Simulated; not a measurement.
# I8Cu4Se2Sn4F10O2, revPBE: a self-consistent calculation at fixed positions

Program: an electronic-structure code (development build), plane waves with its own PAW datasets. The cell is a stack of two films. It was generated, and needn't be a real material.

## Input

Lengths are in Å, energies in eV and positions fractional. Keys for the starting density, mixing and convergence are left out.

```yaml
crystal:
  lattice:
    - [6.464277, 0.036855, 0.1409]
    - [2.114452, 5.723178, 0.12166]
    - [0.421728, 0.274072, 20.202951]
  atoms:
    - { symbol: I, position: [0.201988, 0.365736, 0.10641] }
    - { symbol: I, position: [0.59753, 0.146542, 0.425921] }
    - { symbol: I, position: [0.622308, 0.585999, 0.020693] }
    - { symbol: I, position: [0.022224, 0.404938, 0.344586] }
    - { symbol: I, position: [0.385399, 0.713158, 0.252403] }
    - { symbol: I, position: [0.791809, 0.50969, 0.578704] }
    - { symbol: I, position: [0.807619, 0.04469, 0.17337] }
    - { symbol: I, position: [0.199039, 0.850766, 0.489806] }
    - { symbol: Cu, position: [0.91412, 0.720041, 0.059849] }
    - { symbol: Cu, position: [0.306793, 0.529378, 0.381472] }
    - { symbol: Cu, position: [0.106045, 0.13539, 0.214896] }
    - { symbol: Cu, position: [0.509749, 0.916842, 0.541625] }
    - { symbol: Se, position: [0.719101, 0.827498, 0.297249] }
    - { symbol: Se, position: [0.105746, 0.64017, 0.617119] }
    - { symbol: Sn, position: [0.696813, 0.224423, 0.955149] }
    - { symbol: Sn, position: [0.907318, 0.43139, 0.743429] }
    - { symbol: Sn, position: [0.514707, 0.039006, 0.688065] }
    - { symbol: Sn, position: [0.294055, 0.845551, 0.847006] }
    - { symbol: F, position: [0.284838, 0.799018, 0.692818] }
    - { symbol: F, position: [0.731468, 0.265321, 0.690402] }
    - { symbol: F, position: [0.116532, 0.63456, 0.927742] }
    - { symbol: F, position: [0.515443, 0.035463, 0.775342] }
    - { symbol: F, position: [0.604907, 0.538045, 0.912297] }
    - { symbol: F, position: [0.61144, 0.53537, 0.787045] }
    - { symbol: F, position: [0.006481, 0.131991, 0.784428] }
    - { symbol: F, position: [0.026275, 0.118495, 0.919214] }
    - { symbol: F, position: [0.55074, 0.074357, 0.900461] }
    - { symbol: F, position: [0.071094, 0.589474, 0.801891] }
    - { symbol: O, position: [0.829186, 0.728841, 0.686161] }
    - { symbol: O, position: [0.200949, 0.336564, 0.690454] }
kpoints:
  mp_grid: { grid: [3, 3, 1], shift: [0.0, 0.0, 0.5] }
magnetization:
  spin_polarized: false
scf:
  occupations: { method: fermi_dirac, width: 0.1064 }
  lower_state_search: "off"
hamiltonian:
  pseudopotentials: { kind: paw }
  xc: revpbe
basis:
  ecutwfc: 420
```

## Result

- Free energy: -130965.4575 eV per cell, -4365.5152 eV per atom (its zero depends on the PAW datasets)
- Energy extrapolated to zero smearing: -130965.1845 eV per cell
- Valence electrons: 382
- k-points at the start of the run: 5
- Spin: not polarised

Electrons near each atom are the smooth valence density's integral over a sphere (radii in Å: I 1.40, Cu 1.40, Se 1.40, Sn 1.40, F 0.96, O 0.95). The spheres may overlap, only waves up to 11 Å⁻¹ are summed, and the values aren't ionic charges.

| Atom | Electrons |
|---|---|
| I 1 | 15.12 |
| I 2 | 15.09 |
| I 3 | 15.23 |
| I 4 | 15.10 |
| I 5 | 15.02 |
| I 6 | 15.10 |
| I 7 | 15.10 |
| I 8 | 15.10 |
| Cu 9 | 18.28 |
| Cu 10 | 18.42 |
| Cu 11 | 18.40 |
| Cu 12 | 18.32 |
| Se 13 | 14.74 |
| Se 14 | 14.65 |
| Sn 15 | 12.53 |
| Sn 16 | 12.81 |
| Sn 17 | 12.58 |
| Sn 18 | 11.78 |
| F 19 | 6.60 |
| F 20 | 6.72 |
| F 21 | 6.59 |
| F 22 | 6.83 |
| F 23 | 6.76 |
| F 24 | 6.73 |
| F 25 | 6.77 |
| F 26 | 6.67 |
| F 27 | 6.70 |
| F 28 | 6.68 |
| O 29 | 5.64 |
| O 30 | 5.60 |

Long-wave Fourier components of the smooth valence density, as its integral over the cell times exp(-iG·r), in electrons:

| h k l | d, Å | Re | Im |
|---|---|---|---|
| 0 0 1 | 20.184 | -9.09 | 10.5 |
| 0 0 2 | 10.092 | -20.1 | -6.07 |
| 0 0 3 | 6.728 | 17.6 | -0.24 |
| 1 0 0 | 6.049 | 6.92 | 4.03 |
| 1 0 1 | 5.844 | 7.60 | 11.2 |
| 1 0 -1 | 5.746 | 34.0 | 35.7 |
| 0 1 0 | 5.710 | -11.1 | 27.4 |
| 0 1 1 | 5.532 | -11.6 | -20.9 |
| 0 1 -1 | 5.456 | -3.26 | -8.39 |
| 1 0 2 | 5.260 | -7.50 | -13.5 |
| 1 1 0 | 5.152 | -20.1 | -4.31 |
| 1 0 -2 | 5.120 | -38.0 | 43.1 |
| 1 1 1 | 5.053 | 36.1 | -6.73 |
| 0 0 4 | 5.046 | 8.36 | 3.00 |

This state isn't known to be the ground state.
